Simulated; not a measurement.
# Zr2Al4C5, r2SCAN: a self-consistent calculation at fixed positions

Program: an electronic-structure code (development build), plane waves with its own PAW datasets. The cell matches entry 1528898 of the Crystallography Open Database, at 0.970 times its volume per atom.

## Input

Lengths are in Å, energies in eV and positions fractional. Keys for the starting density, mixing and convergence are left out.

```yaml
crystal:
  lattice:
    - [3.288428, 0.0, 0.0]
    - [-1.644214, 2.847873, 0.0]
    - [-1.644214, 0.949291, 13.512663]
  atoms:
    - { symbol: Zr, position: [0.6298, 0.3702, 0.8894] }
    - { symbol: Al, position: [0.1752, 0.8248, 0.5256] }
    - { symbol: Al, position: [0.352, 0.648, 0.056] }
    - { symbol: C, position: [0.0, 0.0, 0.0] }
    - { symbol: C, position: [0.266, 0.734, 0.798] }
    - { symbol: Al, position: [0.0696, 0.9304, 0.2088] }
    - { symbol: Zr, position: [0.8984, 0.1016, 0.6952] }
    - { symbol: C, position: [0.5303, 0.4697, 0.5909] }
    - { symbol: C, position: [0.3993, 0.6007, 0.1979] }
    - { symbol: Al, position: [0.4502, 0.5498, 0.3506] }
    - { symbol: C, position: [0.1283, 0.8717, 0.3849] }
kpoints:
  mp_grid: { grid: [6, 6, 2], shift: [0.0, 0.0, 0.0] }
magnetization:
  spin_polarized: false
scf:
  occupations: { method: cold, width: 0.0574 }
  lower_state_search: "off"
hamiltonian:
  pseudopotentials: { kind: paw }
  xc: r2scan
basis:
  ecutwfc: 500
```

## Result

- Free energy: -11815.1933 eV per cell, -1074.1085 eV per atom (its zero depends on the PAW datasets)
- Energy extrapolated to zero smearing: -11815.1920 eV per cell
- Valence electrons: 56
- k-points at the start of the run: 26
- Spin: not polarised

Electrons near each atom are the smooth valence density's integral over a sphere (radii in Å: Zr 1.40, Al 1.40, C 1.06). The spheres may overlap, only waves up to 11 Å⁻¹ are summed, and the values aren't ionic charges.

| Atom | Electrons |
|---|---|
| Zr 1 | 10.33 |
| Al 2 | 2.86 |
| Al 3 | 3.06 |
| C 4 | 3.98 |
| C 5 | 3.97 |
| Al 6 | 3.22 |
| Zr 7 | 10.27 |
| C 8 | 3.95 |
| C 9 | 4.30 |
| Al 10 | 3.13 |
| C 11 | 4.12 |

Long-wave Fourier components of the smooth valence density, as its integral over the cell times exp(-iG·r), in electrons:

| h k l | d, Å | Re | Im |
|---|---|---|---|
| 0 0 1 | 13.513 | 3.99 | 12.3 |
| 0 0 2 | 6.756 | -5.19 | 2.65 |
| 0 0 3 | 4.504 | 3.18 | 3.32 |
| 0 0 4 | 3.378 | -4.63 | 6.87 |
| 1 0 0 | 2.841 | 0.07 | 1.26 |
| 1 -1 -1 | 2.841 | 0.07 | -1.26 |
| 0 1 0 | 2.841 | 0.07 | -1.26 |
| 1 0 -1 | 2.820 | 4.38 | 0.70 |
| 1 -1 0 | 2.820 | 4.38 | -0.70 |
| 0 1 1 | 2.820 | 4.38 | -0.70 |
| 1 0 1 | 2.742 | -8.28 | 2.80 |
| 1 -1 -2 | 2.742 | -8.28 | -2.80 |
| 0 1 -1 | 2.742 | -8.28 | -2.80 |
| 0 0 5 | 2.703 | 0.99 | -0.39 |

This state isn't known to be the ground state.
